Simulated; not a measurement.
# PbTiO3, revPBE: a self-consistent calculation at fixed positions

Program: an electronic-structure code (development build), plane waves with its own PAW datasets. The cell is disordered. It was generated, and needn't be a real material.

## Input

Lengths are in Å, energies in eV and positions fractional. Keys for the starting density, mixing and convergence are left out.

```yaml
crystal:
  lattice:
    - [4.561868, -0.702297, -0.011077]
    - [-0.033332, 4.412812, 0.131567]
    - [-0.212157, -0.538698, 3.178126]
  atoms:
    - { symbol: Pb, position: [0.210054, 0.559102, 0.961878] }
    - { symbol: Ti, position: [0.748017, 0.752738, 0.482642] }
    - { symbol: O, position: [0.447969, 0.072694, 0.977674] }
    - { symbol: O, position: [0.230728, 0.187341, 0.395226] }
    - { symbol: O, position: [0.837835, 0.167267, 0.055411] }
kpoints:
  mp_grid: { grid: [4, 4, 6], shift: [0.0, 0.5, 0.0] }
magnetization:
  spin_polarized: false
scf:
  occupations: { method: fermi_dirac }
  lower_state_search: "off"
hamiltonian:
  pseudopotentials: { kind: paw }
  xc: revpbe
basis:
  ecutwfc: 420
```

## Result

- Free energy: -16116.8841 eV per cell, -3223.3768 eV per atom (its zero depends on the PAW datasets)
- Energy extrapolated to zero smearing: -16116.8232 eV per cell
- Valence electrons: 44
- k-points at the start of the run: 48
- Spin: not polarised

Electrons near each atom are the smooth valence density's integral over a sphere (radii in Å: Pb 1.40, Ti 1.40, O 0.95). The spheres may overlap, only waves up to 11 Å⁻¹ are summed, and the values aren't ionic charges.

| Atom | Electrons |
|---|---|
| Pb 1 | 12.23 |
| Ti 2 | 10.57 |
| O 3 | 5.44 |
| O 4 | 5.49 |
| O 5 | 5.46 |

Long-wave Fourier components of the smooth valence density, as the integral over the cell of the density times exp(-iG·r), in electrons:

| h k l | d, Å | Re | Im |
|---|---|---|---|
| 1 0 0 | 4.547 | 0.90 | -3.14 |
| 0 1 0 | 4.312 | 0.01 | 1.24 |
| 1 -1 0 | 3.428 | 1.99 | 6.65 |
| 0 0 1 | 3.193 | 5.40 | -2.59 |
| 1 1 0 | 2.896 | -9.85 | 5.51 |
| 0 1 -1 | 2.766 | 1.04 | -3.65 |
| 1 0 -1 | 2.697 | -1.66 | -6.37 |
| 1 0 1 | 2.537 | 0.53 | -8.09 |
| 1 -1 1 | 2.418 | -16.3 | 2.22 |
| 0 1 1 | 2.404 | -4.34 | -7.92 |
| 1 1 -1 | 2.312 | 11.1 | 5.93 |
| 2 0 0 | 2.273 | -12.3 | 1.85 |
| 1 -1 -1 | 2.263 | -15.0 | 8.27 |
| 2 -1 0 | 2.166 | 0.52 | 8.94 |

This state isn't known to be the ground state.
